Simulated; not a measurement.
# YCl6LiCs2, PBE: a self-consistent calculation at fixed positions

Program: an electronic-structure code (development build), plane waves with its own PAW datasets. The cell is disordered. It was generated, and needn't be a real material.

## Input

Lengths are in Å, energies in eV and positions fractional. Keys for the starting density, mixing and convergence are left out.

```yaml
crystal:
  lattice:
    - [7.08906, 0.390749, 0.402482]
    - [-0.4567, 7.646278, 0.039366]
    - [-0.052308, 0.058132, 5.599127]
  atoms:
    - { symbol: "Y", position: [0.015431, 0.720714, 0.285849] }
    - { symbol: Cl, position: [0.497739, 0.716479, 0.969661] }
    - { symbol: Cl, position: [0.995618, 0.047279, 0.998869] }
    - { symbol: Cl, position: [0.234963, 0.79631, 0.721576] }
    - { symbol: Cl, position: [0.297193, 0.13978, 0.806951] }
    - { symbol: Cl, position: [0.804281, 0.856273, 0.753014] }
    - { symbol: Cl, position: [0.498105, 0.636595, 0.478461] }
    - { symbol: Li, position: [0.278741, 0.425464, 0.059419] }
    - { symbol: Cs, position: [0.571083, 0.060022, 0.317278] }
    - { symbol: Cs, position: [0.81483, 0.416217, 0.797418] }
kpoints:
  mp_grid: { grid: [3, 3, 3], shift: [0.0, 0.5, 0.5] }
magnetization:
  spin_polarized: false
scf:
  occupations: { method: fermi_dirac }
  lower_state_search: "off"
hamiltonian:
  pseudopotentials: { kind: paw }
  xc: pbe
basis:
  ecutwfc: 420
```

## Result

- Free energy: -21877.8940 eV per cell, -2187.7894 eV per atom (its zero depends on the PAW datasets)
- Energy extrapolated to zero smearing: -21877.7673 eV per cell
- Valence electrons: 74
- k-points at the start of the run: 14
- Spin: not polarised

Electrons near each atom are the smooth valence density's integral over a sphere (radii in Å: Y 1.40, Cl 1.28, Li 1.40, Cs 1.40). The spheres may overlap, only waves up to 11 Å⁻¹ are summed, and the values aren't ionic charges.

| Atom | Electrons |
|---|---|
| Y 1 | 8.57 |
| Cl 2 | 6.20 |
| Cl 3 | 6.24 |
| Cl 4 | 6.19 |
| Cl 5 | 6.23 |
| Cl 6 | 6.20 |
| Cl 7 | 6.16 |
| Li 8 | 2.36 |
| Cs 9 | 6.70 |
| Cs 10 | 6.69 |

Long-wave Fourier components of the smooth valence density, as its integral over the cell times exp(-iG·r), in electrons:

| h k l | d, Å | Re | Im |
|---|---|---|---|
| 0 1 0 | 7.659 | 6.96 | 17.0 |
| 1 0 0 | 7.103 | -0.58 | -0.16 |
| 0 0 1 | 5.593 | 6.46 | 8.79 |
| 1 -1 0 | 5.221 | 2.01 | -2.21 |
| 1 1 0 | 5.195 | 3.02 | -1.13 |
| 0 1 1 | 4.552 | 5.21 | -4.02 |
| 1 0 1 | 4.500 | 6.25 | -2.02 |
| 0 1 -1 | 4.482 | 1.63 | -6.47 |
| 1 0 -1 | 4.295 | 4.18 | -1.77 |
| 1 1 1 | 3.897 | 14.2 | -3.38 |
| 1 -1 1 | 3.863 | 7.29 | 7.93 |
| 0 2 0 | 3.829 | -6.25 | -6.76 |
| 1 -1 -1 | 3.771 | 5.08 | -0.83 |
| 1 1 -1 | 3.722 | -11.6 | -6.31 |

This state isn't known to be the ground state.
